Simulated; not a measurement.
# TlSr, PBEsol: a self-consistent calculation at fixed positions

Program: an electronic-structure code (development build), plane waves with its own PAW datasets. The cell is a known structure type with other elements put in, at an estimated volume. It was generated, and needn't be a real material.

## Input

Lengths are in Å, energies in eV and positions fractional. Keys for the starting density, mixing and convergence are left out.

```yaml
crystal:
  lattice:
    - [3.888218, 0.0, 0.0]
    - [0.0, 3.888218, 0.0]
    - [0.0, 0.0, 3.888218]
  atoms:
    - { symbol: Tl, position: [0.5, 0.5, 0.5] }
    - { symbol: Sr, position: [0.0, 0.0, 0.0] }
kpoints:
  mp_grid: { grid: [5, 5, 5], shift: [0.0, 0.0, 0.0] }
magnetization:
  spin_polarized: false
scf:
  occupations: { method: fermi_dirac, width: 0.0704 }
  lower_state_search: "off"
hamiltonian:
  pseudopotentials: { kind: paw }
  xc: pbesol
basis:
  ecutwfc: 420
```

## Result

- Free energy: -14788.7100 eV per cell, -7394.3550 eV per atom (its zero depends on the PAW datasets)
- Energy extrapolated to zero smearing: -14788.6895 eV per cell
- Valence electrons: 23
- k-points at the start of the run: 10
- Spin: not polarised

Electrons near each atom are the smooth valence density's integral over a sphere (radii in Å: Tl 1.40, Sr 1.40). The spheres may overlap, only waves up to 11 Å⁻¹ are summed, and the values aren't ionic charges.

| Atom | Electrons |
|---|---|
| Tl 1 | 11.39 |
| Sr 2 | 8.09 |

Long-wave Fourier components of the smooth valence density, as its integral over the cell times exp(-iG·r), in electrons:

| h k l | d, Å | Re | Im |
|---|---|---|---|
| 0 0 1 | 3.888 | -2.79 | 0.00 |
| 0 1 0 | 3.888 | -2.79 | 0.00 |
| 1 0 0 | 3.888 | -2.79 | 0.00 |
| 0 1 1 | 2.749 | 10.3 | 0.00 |
| 0 1 -1 | 2.749 | 10.3 | 0.00 |
| 1 0 1 | 2.749 | 10.3 | 0.00 |
| 1 0 -1 | 2.749 | 10.3 | 0.00 |
| 1 1 0 | 2.749 | 10.3 | 0.00 |
| 1 -1 0 | 2.749 | 10.3 | 0.00 |
| 1 1 1 | 2.245 | -1.53 | 0.00 |
| 1 1 -1 | 2.245 | -1.53 | 0.00 |
| 1 -1 1 | 2.245 | -1.53 | 0.00 |
| 1 -1 -1 | 2.245 | -1.53 | 0.00 |
| 0 0 2 | 1.944 | 5.70 | 0.00 |

This state isn't known to be the ground state.
